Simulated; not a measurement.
# Pb2VTeO6, LDA +U: a self-consistent calculation at fixed positions

Program: an electronic-structure code (development build), plane waves with its own PAW datasets. The cell is a known structure type with other elements put in, at an estimated volume. It was generated, and needn't be a real material.

## Input

Lengths are in Å, energies in eV and positions fractional. Keys for the starting density, mixing and convergence are left out.

```yaml
crystal:
  lattice:
    - [-2.887954, 2.887954, 4.082958]
    - [2.887954, -2.887954, 4.082958]
    - [2.887954, 2.887954, -4.082958]
  atoms:
    - { symbol: Pb, position: [0.25, 0.75, 0.5] }
    - { symbol: Pb, position: [0.75, 0.25, 0.5] }
    - { symbol: V, position: [0.0, 0.0, 0.0] }
    - { symbol: Te, position: [0.5, 0.5, 0.0] }
    - { symbol: O, position: [0.26145, 0.26145, 0.5229] }
    - { symbol: O, position: [0.26145, 0.73855, 0.0] }
    - { symbol: O, position: [0.73855, 0.73855, 0.4771] }
    - { symbol: O, position: [0.73855, 0.26145, 0.0] }
    - { symbol: O, position: [0.2596, 0.2596, 0.0] }
    - { symbol: O, position: [0.7404, 0.7404, 0.0] }
kpoints:
  mp_grid: { grid: [4, 4, 5], shift: [0.5, 0.5, 0.0] }
magnetization:
  spin_polarized: true
scf:
  occupations: { method: fermi_dirac, width: 0.1125 }
hamiltonian:
  pseudopotentials: { kind: paw }
  xc: lda
  hubbard:
    projectors: all-electron-ortho-atomic
    sites: [{ species: V, l: d, u_eff: 1.65 }, { species: O, l: p, u_eff: 0.0 }]
    v: [{ species: [V, O], l: [d, p], v: 1.46, r_cut: 2.544 }]
basis:
  ecutwfc: 420
```

## Result

- Free energy: -36220.4201 eV per cell, -3622.0420 eV per atom (its zero depends on the PAW datasets)
- Energy extrapolated to zero smearing: -36220.3680 eV per cell
- Valence electrons: 93
- k-points at the start of the run: 40 (the crystal's symmetry wasn't imposed)
- Spin: collinear
- Total spin moment of the cell: about 2.5 μB

Electrons near each atom are the smooth valence density's integral over a sphere (radii in Å: Pb 1.40, V 1.40, Te 1.40, O 0.95). The spheres may overlap, only waves up to 11 Å⁻¹ are summed, and the values aren't ionic charges. The spin moments are the program's own, from other spheres that don't overlap.

| Atom | Electrons | Spin moment, μB |
|---|---|---|
| Pb 1 | 11.73 | 0.00 |
| Pb 2 | 11.73 | 0.00 |
| V 3 | 12.19 | 1.74 |
| Te 4 | 15.19 | 0.04 |
| O 5 | 5.67 | 0.03 |
| O 6 | 5.67 | 0.03 |
| O 7 | 5.67 | 0.03 |
| O 8 | 5.67 | 0.03 |
| O 9 | 5.66 | 0.03 |
| O 10 | 5.66 | 0.03 |

Long-wave Fourier components of the smooth valence density, as its integral over the cell times exp(-iG·r), in electrons:

| h k l | d, Å | Re | Im |
|---|---|---|---|
| 0 1 0 | 4.715 | -3.94 | 0.00 |
| 0 1 -1 | 4.715 | -3.93 | 0.00 |
| 1 0 0 | 4.715 | -3.92 | 0.00 |
| 1 0 -1 | 4.715 | -3.94 | 0.00 |
| 0 0 1 | 4.084 | 12.6 | 0.00 |
| 1 -1 0 | 4.084 | 12.6 | 0.00 |
| 1 1 -1 | 4.083 | 12.6 | 0.00 |
| 1 -1 1 | 2.888 | 22.7 | 0.00 |
| 1 -1 -1 | 2.888 | 22.5 | 0.00 |
| 0 2 -1 | 2.888 | 22.5 | 0.00 |
| 1 1 0 | 2.888 | 22.6 | 0.00 |
| 1 1 -2 | 2.888 | 22.5 | 0.00 |
| 2 0 -1 | 2.888 | 22.6 | 0.00 |
| 0 1 1 | 2.463 | 0.06 | 0.00 |

This state isn't known to be the ground state.
